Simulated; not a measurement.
# Zr2I6, r2SCAN: a self-consistent calculation at fixed positions

Program: an electronic-structure code (development build), plane waves with its own PAW datasets. The cell matches entry 5910008 of the Crystallography Open Database, at 1.022 times its volume per atom.

## Input

Lengths are in Å, energies in eV and positions fractional. Keys for the starting density, mixing and convergence are left out.

```yaml
crystal:
  lattice:
    - [3.651784, 6.325072, 0.0]
    - [-3.651784, 6.325072, 0.0]
    - [0.0, 0.0, 6.689061]
  atoms:
    - { symbol: Zr, position: [0.0, 0.0, 0.0] }
    - { symbol: Zr, position: [0.0, 0.0, 0.5] }
    - { symbol: I, position: [0.325, 0.675, 0.25] }
    - { symbol: I, position: [0.325, 0.0, 0.75] }
    - { symbol: I, position: [0.0, 0.325, 0.25] }
    - { symbol: I, position: [0.675, 0.325, 0.75] }
    - { symbol: I, position: [0.675, 0.0, 0.25] }
    - { symbol: I, position: [0.0, 0.675, 0.75] }
kpoints:
  mp_grid: { grid: [3, 3, 3], shift: [0.0, 0.0, 0.0] }
magnetization:
  spin_polarized: false
scf:
  occupations: { method: fermi_dirac }
  lower_state_search: "off"
hamiltonian:
  pseudopotentials: { kind: paw }
  xc: r2scan
basis:
  ecutwfc: 500
```

## Result

- Free energy: -53567.2575 eV per cell, -6695.9072 eV per atom (its zero depends on the PAW datasets)
- Energy extrapolated to zero smearing: -53567.2441 eV per cell
- Valence electrons: 126
- k-points at the start of the run: 6
- Spin: not polarised

Electrons near each atom are the smooth valence density's integral over a sphere (radii in Å: Zr 1.40, I 1.40). The spheres may overlap, only waves up to 11 Å⁻¹ are summed, and the values aren't ionic charges.

| Atom | Electrons |
|---|---|
| Zr 1 | 9.91 |
| Zr 2 | 9.91 |
| I 3 | 15.14 |
| I 4 | 15.14 |
| I 5 | 15.14 |
| I 6 | 15.14 |
| I 7 | 15.14 |
| I 8 | 15.14 |

Long-wave Fourier components of the smooth valence density, as its integral over the cell times exp(-iG·r), in electrons:

| h k l | d, Å | Re | Im |
|---|---|---|---|
| 1 1 0 | 6.325 | 22.4 | 0.00 |
| 0 1 0 | 6.325 | 22.4 | 0.00 |
| 1 0 0 | 6.325 | 22.4 | 0.00 |
| 1 2 0 | 3.652 | -20.7 | 0.00 |
| 2 1 0 | 3.652 | -20.7 | 0.00 |
| 1 -1 0 | 3.652 | -20.7 | 0.00 |
| 0 0 2 | 3.345 | -53.4 | 0.00 |
| 1 2 1 | 3.205 | 55.3 | 0.00 |
| 1 2 -1 | 3.205 | -55.3 | 0.00 |
| 1 -1 1 | 3.205 | 55.3 | 0.00 |
| 1 -1 -1 | 3.205 | -55.3 | 0.00 |
| 2 1 1 | 3.205 | -55.3 | 0.00 |
| 2 1 -1 | 3.205 | 55.3 | 0.00 |
| 2 2 0 | 3.163 | 8.58 | 0.00 |

This state isn't known to be the ground state.
